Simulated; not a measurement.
# N6B2Sc2, r2SCAN: a self-consistent calculation at fixed positions

Program: an electronic-structure code (development build), plane waves with its own PAW datasets. The cell is a known structure type with other elements put in, at an estimated volume. It was generated, and needn't be a real material.

## Input

Lengths are in Å, energies in eV and positions fractional. Keys for the starting density, mixing and convergence are left out.

```yaml
crystal:
  lattice:
    - [4.886782, 0.0, 0.0]
    - [-2.443391, 4.232079, 0.0]
    - [-2.443391, 1.410693, 5.236031]
  atoms:
    - { symbol: "N", position: [0.96038, 0.75, 0.75] }
    - { symbol: "N", position: [0.25, 0.46038, 0.75] }
    - { symbol: "N", position: [0.53962, 0.03962, 0.75] }
    - { symbol: "N", position: [0.03962, 0.25, 0.25] }
    - { symbol: "N", position: [0.75, 0.53962, 0.25] }
    - { symbol: "N", position: [0.46038, 0.96038, 0.25] }
    - { symbol: B, position: [0.25, 0.75, 0.75] }
    - { symbol: B, position: [0.75, 0.25, 0.25] }
    - { symbol: Sc, position: [0.0, 0.0, 0.0] }
    - { symbol: Sc, position: [0.5, 0.5, 0.5] }
kpoints:
  mp_grid: { grid: [5, 5, 4], shift: [0.5, 0.5, 0.0] }
magnetization:
  spin_polarized: false
scf:
  occupations: { method: fermi_dirac, width: 0.1423 }
  lower_state_search: "off"
hamiltonian:
  pseudopotentials: { kind: paw }
  xc: r2scan
basis:
  ecutwfc: 500
```

## Result

- Free energy: -6905.0891 eV per cell, -690.5089 eV per atom (its zero depends on the PAW datasets)
- Energy extrapolated to zero smearing: -6904.8512 eV per cell
- Valence electrons: 58
- k-points at the start of the run: 33
- Spin: not polarised

Electrons near each atom are the smooth valence density's integral over a sphere (radii in Å: N 1.02, B 1.15, Sc 1.40). The spheres may overlap, only waves up to 11 Å⁻¹ are summed, and the values aren't ionic charges.

| Atom | Electrons |
|---|---|
| N 1 | 4.93 |
| N 2 | 4.93 |
| N 3 | 4.93 |
| N 4 | 4.93 |
| N 5 | 4.93 |
| N 6 | 4.93 |
| B 7 | 4.78 |
| B 8 | 4.78 |
| Sc 9 | 9.87 |
| Sc 10 | 9.87 |

Long-wave Fourier components of the smooth valence density, as its integral over the cell times exp(-iG·r), in electrons:

| h k l | d, Å | Re | Im |
|---|---|---|---|
| 0 1 1 | 3.726 | 7.44 | 0.00 |
| 1 0 -1 | 3.726 | 7.44 | 0.00 |
| 1 -1 0 | 3.726 | 7.44 | 0.00 |
| 0 1 -1 | 2.879 | 17.9 | 0.00 |
| 1 0 1 | 2.879 | 17.9 | 0.00 |
| 1 -1 -2 | 2.879 | 17.9 | 0.00 |
| 0 0 2 | 2.618 | -9.03 | 0.00 |
| 1 1 0 | 2.443 | 4.48 | 0.00 |
| 1 -2 -1 | 2.443 | 4.48 | 0.00 |
| 2 -1 -1 | 2.443 | 4.48 | 0.00 |
| 1 1 1 | 2.214 | -11.9 | 0.00 |
| 1 1 -1 | 2.214 | 11.9 | 0.00 |
| 1 -2 0 | 2.214 | -11.9 | 0.00 |
| 1 -2 -2 | 2.214 | 11.9 | 0.00 |

This state isn't known to be the ground state.
